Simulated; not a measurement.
# Cl4Se4Nb2, PBE: a self-consistent calculation at fixed positions

Program: an electronic-structure code (development build), plane waves with its own PAW datasets. The cell matches entry 1522780 of the Crystallography Open Database, at 1.028 times its volume per atom.

## Input

Lengths are in Å, energies in eV and positions fractional. Keys for the starting density, mixing and convergence are left out.

```yaml
crystal:
  lattice:
    - [6.407752, 0.0, 0.0]
    - [-3.199517, 5.769712, 0.0]
    - [-2.667512, 1.803807, 6.581498]
  atoms:
    - { symbol: Cl, position: [0.5747, 0.3522, 0.2157] }
    - { symbol: Cl, position: [0.4253, 0.6478, 0.7843] }
    - { symbol: Se, position: [0.9165, 0.1049, 0.6679] }
    - { symbol: Se, position: [0.0835, 0.8951, 0.3321] }
    - { symbol: Cl, position: [0.1603, 0.5113, 0.2164] }
    - { symbol: Cl, position: [0.8397, 0.4887, 0.7836] }
    - { symbol: Se, position: [0.2673, 0.0465, 0.8542] }
    - { symbol: Se, position: [0.7327, 0.9535, 0.1458] }
    - { symbol: Nb, position: [0.129, 0.2601, 0.9997] }
    - { symbol: Nb, position: [0.871, 0.7399, 0.0003] }
kpoints:
  mp_grid: { grid: [4, 3, 3], shift: [0.0, 0.0, 0.5] }
magnetization:
  spin_polarized: false
scf:
  occupations: { method: fermi_dirac }
  lower_state_search: "off"
hamiltonian:
  pseudopotentials: { kind: paw }
  xc: pbe
basis:
  ecutwfc: 420
```

## Result

- Free energy: -35308.2593 eV per cell, -3530.8259 eV per atom (its zero depends on the PAW datasets)
- Energy extrapolated to zero smearing: -35308.2564 eV per cell
- Valence electrons: 118
- k-points at the start of the run: 19
- Spin: not polarised

Electrons near each atom are the smooth valence density's integral over a sphere (radii in Å: Cl 1.28, Se 1.40, Nb 1.40). The spheres may overlap, only waves up to 11 Å⁻¹ are summed, and the values aren't ionic charges.

| Atom | Electrons |
|---|---|
| Cl 1 | 6.23 |
| Cl 2 | 6.23 |
| Se 3 | 15.07 |
| Se 4 | 15.07 |
| Cl 5 | 6.23 |
| Cl 6 | 6.23 |
| Se 7 | 15.11 |
| Se 8 | 15.11 |
| Nb 9 | 11.27 |
| Nb 10 | 11.27 |

Long-wave Fourier components of the smooth valence density, as the integral over the cell of the density times exp(-iG·r), in electrons:

| h k l | d, Å | Re | Im |
|---|---|---|---|
| 0 0 1 | 6.582 | 30.6 | 0.00 |
| 0 1 0 | 5.564 | 29.4 | 0.00 |
| 1 0 0 | 5.471 | 31.4 | 0.00 |
| 1 -1 -1 | 5.263 | 13.4 | 0.00 |
| 1 -1 0 | 5.034 | 24.4 | 0.00 |
| 0 1 1 | 4.942 | 13.5 | 0.00 |
| 1 0 -1 | 4.742 | -6.12 | 0.00 |
| 1 0 1 | 3.821 | 4.13 | 0.00 |
| 0 1 -1 | 3.785 | -11.3 | 0.00 |
| 1 -1 -2 | 3.560 | -32.4 | 0.00 |
| 1 -1 1 | 3.352 | 5.91 | 0.00 |
| 1 1 0 | 3.298 | 6.14 | 0.00 |
| 1 -2 -1 | 3.291 | 3.88 | 0.00 |
| 0 0 2 | 3.291 | -17.3 | 0.00 |

This state isn't known to be the ground state.
